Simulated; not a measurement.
# Si2Ga, a composed functional: a self-consistent calculation at fixed positions

Program: an electronic-structure code (development build), plane waves with its own PAW datasets. The cell is a known structure type with other elements put in, then strained and with its atoms displaced. It was generated, and needn't be a real material.

## Input

Lengths are in Å, energies in eV and positions fractional. Keys for the starting density, mixing and convergence are left out.

```yaml
crystal:
  lattice:
    - [0.005485, 3.311769, 0.006412]
    - [3.290285, 0.005457, 0.000165]
    - [1.647683, 1.650784, -4.027049]
  atoms:
    - { symbol: Si, position: [0.350921, 0.342572, 0.316461] }
    - { symbol: Si, position: [0.66102, 0.680729, 0.662759] }
    - { symbol: Ga, position: [0.005336, 0.96707, 0.997831] }
kpoints:
  mp_grid: { grid: [6, 6, 5], shift: [0.5, 0.5, 0.0] }
magnetization:
  spin_polarized: false
scf:
  occupations: { method: cold, width: 0.0111 }
  lower_state_search: "off"
hamiltonian:
  pseudopotentials: { kind: paw }
  xc: { exchange: r2scan, correlation: pbesol }
basis:
  ecutwfc: 500
```

## Result

- Free energy: -5075.7124 eV per cell, -1691.9041 eV per atom (its zero depends on the PAW datasets)
- Energy extrapolated to zero smearing: -5075.7124 eV per cell
- Valence electrons: 21
- k-points at the start of the run: 90
- Spin: not polarised

Electrons near each atom are the smooth valence density's integral over a sphere (radii in Å: Si 1.40, Ga 1.40). The spheres may overlap, only waves up to 11 Å⁻¹ are summed, and the values aren't ionic charges.

| Atom | Electrons |
|---|---|
| Si 1 | 3.41 |
| Si 2 | 3.40 |
| Ga 3 | 12.30 |

Long-wave Fourier components of the smooth valence density, as its integral over the cell times exp(-iG·r), in electrons:

| h k l | d, Å | Re | Im |
|---|---|---|---|
| 0 0 1 | 4.030 | 8.57 | 0.01 |
| 1 0 0 | 3.067 | 7.92 | -0.26 |
| 1 0 1 | 3.059 | 8.13 | -0.21 |
| 0 1 0 | 3.046 | 7.89 | 1.98 |
| 0 1 1 | 3.046 | 7.72 | 2.03 |
| 1 1 1 | 2.338 | 8.29 | 1.42 |
| 1 -1 0 | 2.330 | 8.16 | -1.83 |
| 1 0 -1 | 2.091 | 7.29 | -0.35 |
| 1 0 2 | 2.083 | 7.26 | -0.03 |
| 0 1 -1 | 2.081 | 7.12 | 1.36 |
| 0 1 2 | 2.081 | 7.07 | 1.67 |
| 1 1 0 | 2.025 | 6.90 | 1.21 |
| 1 1 2 | 2.020 | 6.86 | 1.39 |
| 1 -1 -1 | 2.020 | 6.77 | -1.76 |

This state isn't known to be the ground state.
